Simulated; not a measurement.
# YSi2, PBE: a self-consistent calculation at fixed positions

Program: an electronic-structure code (development build), plane waves with its own PAW datasets. The cell is a known structure type with other elements put in, at an estimated volume. It was generated, and needn't be a real material.

## Input

Lengths are in Å, energies in eV and positions fractional. Keys for the starting density, mixing and convergence are left out.

```yaml
crystal:
  lattice:
    - [1.859863, 3.221377, 0.0]
    - [-1.859863, 3.221377, 0.0]
    - [0.0, 0.0, 4.330225]
  atoms:
    - { symbol: "Y", position: [0.0, 0.0, 0.0] }
    - { symbol: Si, position: [0.3333, 0.3334, 0.5] }
    - { symbol: Si, position: [0.6666, 0.6667, 0.5] }
kpoints:
  mp_grid: { grid: [6, 6, 4], shift: [0.0, 0.0, 0.5] }
magnetization:
  spin_polarized: false
scf:
  occupations: { method: fermi_dirac, width: 0.0827 }
  lower_state_search: "off"
hamiltonian:
  pseudopotentials: { kind: paw }
  xc: pbe
basis:
  ecutwfc: 420
```

## Result

- Free energy: -5121.1439 eV per cell, -1707.0480 eV per atom (its zero depends on the PAW datasets)
- Energy extrapolated to zero smearing: -5121.1325 eV per cell
- Valence electrons: 19
- k-points at the start of the run: 26
- Spin: not polarised

Electrons near each atom are the smooth valence density's integral over a sphere (radii in Å: Y 1.40, Si 1.40). The spheres may overlap, only waves up to 11 Å⁻¹ are summed, and the values aren't ionic charges.

| Atom | Electrons |
|---|---|
| Y 1 | 9.00 |
| Si 2 | 4.12 |
| Si 3 | 4.12 |

Long-wave Fourier components of the smooth valence density, as its integral over the cell times exp(-iG·r), in electrons:

| h k l | d, Å | Re | Im |
|---|---|---|---|
| 0 0 1 | 4.330 | 2.95 | 0.00 |
| 0 1 0 | 3.221 | 4.32 | 0.00 |
| 1 0 0 | 3.221 | 4.32 | 0.00 |
| 1 1 0 | 3.221 | 4.32 | 0.00 |
| 0 1 1 | 2.585 | 4.99 | 0.00 |
| 0 1 -1 | 2.585 | 4.99 | 0.00 |
| 1 0 1 | 2.585 | 4.99 | 0.00 |
| 1 0 -1 | 2.585 | 4.99 | 0.00 |
| 1 1 1 | 2.585 | 4.99 | 0.00 |
| 1 1 -1 | 2.585 | 4.99 | 0.00 |
| 0 0 2 | 2.165 | 3.65 | 0.00 |
| 1 -1 0 | 1.860 | 2.23 | 0.00 |
| 1 2 0 | 1.860 | 2.23 | 0.00 |
| 2 1 0 | 1.860 | 2.23 | 0.00 |

This state isn't known to be the ground state.
